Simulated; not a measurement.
# In4As4Ca2, PBE: a self-consistent calculation at fixed positions

Program: an electronic-structure code (development build), plane waves with its own PAW datasets. The cell is a slab in vacuum. It was generated, and needn't be a real material.

## Input

Lengths are in Å, energies in eV and positions fractional. Keys for the starting density, mixing and convergence are left out.

```yaml
crystal:
  lattice:
    - [4.169341, 0.0, 0.0]
    - [0.25947, 17.506572, 0.0]
    - [0.0, 0.0, 16.92169838]
  atoms:
    - { symbol: In, position: [0.267371, 0.175793, 0.54547283] }
    - { symbol: In, position: [0.279871, 0.665177, 0.42711192] }
    - { symbol: In, position: [0.203209, 0.320749, 0.5604753] }
    - { symbol: In, position: [0.30572, 0.847647, 0.42517326] }
    - { symbol: As, position: [0.163763, 0.608109, 0.58204477] }
    - { symbol: As, position: [0.232996, 0.089525, 0.41795523] }
    - { symbol: As, position: [0.25964, 0.876031, 0.56961853] }
    - { symbol: As, position: [0.267052, 0.397081, 0.42148251] }
    - { symbol: Ca, position: [0.824793, 0.990975, 0.48997976] }
    - { symbol: Ca, position: [0.71985, 0.494486, 0.47554755] }
kpoints:
  mp_grid: { grid: [4, 1, 1], shift: [0.0, 0.0, 0.0] }
magnetization:
  spin_polarized: false
scf:
  occupations: { method: fermi_dirac }
hamiltonian:
  pseudopotentials: { kind: paw }
  xc: pbe
basis:
  ecutwfc: 420
```

## Result

- Free energy: -45445.0927 eV per cell, -4544.5093 eV per atom (its zero depends on the PAW datasets)
- Energy extrapolated to zero smearing: -45444.9089 eV per cell
- Valence electrons: 132
- k-points at the start of the run: 3
- Spin: not polarised

Electrons near each atom are the smooth valence density's integral over a sphere (radii in Å: In 1.40, As 1.40, Ca 1.40). The spheres may overlap, only waves up to 11 Å⁻¹ are summed, and the values aren't ionic charges.

| Atom | Electrons |
|---|---|
| In 1 | 11.43 |
| In 2 | 11.28 |
| In 3 | 11.41 |
| In 4 | 11.41 |
| As 5 | 13.63 |
| As 6 | 13.84 |
| As 7 | 13.82 |
| As 8 | 13.86 |
| Ca 9 | 8.42 |
| Ca 10 | 8.40 |

Long-wave Fourier components of the smooth valence density, as the integral over the cell of the density times exp(-iG·r), in electrons:

| h k l | d, Å | Re | Im |
|---|---|---|---|
| 0 1 0 | 17.507 | 0.82 | 1.63 |
| 0 0 1 | 16.922 | -118 | -5.94 |
| 0 1 1 | 12.167 | -1.64 | -2.38 |
| 0 1 -1 | 12.167 | -0.76 | 1.28 |
| 0 2 0 | 8.753 | 6.54 | 3.36 |
| 0 0 2 | 8.461 | 81.9 | 9.26 |
| 0 2 1 | 7.775 | -5.68 | -8.87 |
| 0 2 -1 | 7.775 | -7.44 | 2.17 |
| 0 1 2 | 7.618 | 2.31 | 0.23 |
| 0 1 -2 | 7.618 | 2.00 | -4.53 |
| 0 2 2 | 6.083 | 5.35 | 13.3 |
| 0 2 -2 | 6.083 | 7.86 | -6.86 |
| 0 3 0 | 5.835 | 0.17 | 3.97 |
| 0 0 3 | 5.641 | -36.0 | -8.82 |

This state isn't known to be the ground state.
